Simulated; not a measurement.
# Pd5ZnS, PBE: a self-consistent calculation at fixed positions

Program: an electronic-structure code (development build), plane waves with its own PAW datasets. The cell is disordered. It was generated, and needn't be a real material.

## Input

Lengths are in Å, energies in eV and positions fractional. Keys for the starting density, mixing and convergence are left out.

```yaml
crystal:
  lattice:
    - [4.35022, -1.244934, 0.976729]
    - [0.25902, 4.515913, 0.131791]
    - [-0.554716, -0.857956, 5.647026]
  atoms:
    - { symbol: Pd, position: [0.609067, 0.867447, 0.53354] }
    - { symbol: Pd, position: [0.864314, 0.424585, 0.576082] }
    - { symbol: Pd, position: [0.329675, 0.427251, 0.265523] }
    - { symbol: Pd, position: [0.00441, 0.019566, 0.930418] }
    - { symbol: Pd, position: [0.460449, 0.938505, 0.119323] }
    - { symbol: Zn, position: [0.284255, 0.523865, 0.820534] }
    - { symbol: S, position: [0.895834, 0.584201, 0.164088] }
kpoints:
  mp_grid: { grid: [4, 4, 3], shift: [0.5, 0.5, 0.5] }
magnetization:
  spin_polarized: false
scf:
  occupations: { method: gaussian, width: 0.0116 }
  lower_state_search: "off"
hamiltonian:
  pseudopotentials: { kind: paw }
  xc: pbe
basis:
  ecutwfc: 420
```

## Result

- Free energy: -39083.5772 eV per cell, -5583.3682 eV per atom (its zero depends on the PAW datasets)
- Energy extrapolated to zero smearing: -39083.5772 eV per cell
- Valence electrons: 108
- k-points at the start of the run: 24
- Spin: not polarised

Electrons near each atom are the smooth valence density's integral over a sphere (radii in Å: Pd 1.40, Zn 1.40, S 1.32). The spheres may overlap, only waves up to 11 Å⁻¹ are summed, and the values aren't ionic charges.

| Atom | Electrons |
|---|---|
| Pd 1 | 17.32 |
| Pd 2 | 17.32 |
| Pd 3 | 17.55 |
| Pd 4 | 17.33 |
| Pd 5 | 17.52 |
| Zn 6 | 11.52 |
| S 7 | 5.37 |

Long-wave Fourier components of the smooth valence density, as its integral over the cell times exp(-iG·r), in electrons:

| h k l | d, Å | Re | Im |
|---|---|---|---|
| 0 0 1 | 5.641 | 1.80 | -3.53 |
| 1 0 0 | 4.486 | -7.17 | -3.89 |
| 0 1 0 | 4.405 | -1.52 | 4.92 |
| 1 0 1 | 3.767 | -4.14 | -3.01 |
| 0 1 -1 | 3.647 | 19.2 | 0.29 |
| 1 -1 0 | 3.498 | -2.67 | 24.7 |
| 0 1 1 | 3.320 | 16.6 | -0.65 |
| 1 0 -1 | 3.301 | 15.0 | -37.8 |
| 1 -1 1 | 3.249 | 8.77 | -4.46 |
| 1 1 0 | 2.878 | -10.7 | -2.41 |
| 0 0 2 | 2.821 | 7.40 | -9.71 |
| 1 -1 -1 | 2.757 | 12.9 | -2.69 |
| 1 1 1 | 2.588 | 20.2 | 16.6 |
| 1 0 2 | 2.547 | 22.4 | 34.3 |

This state isn't known to be the ground state.
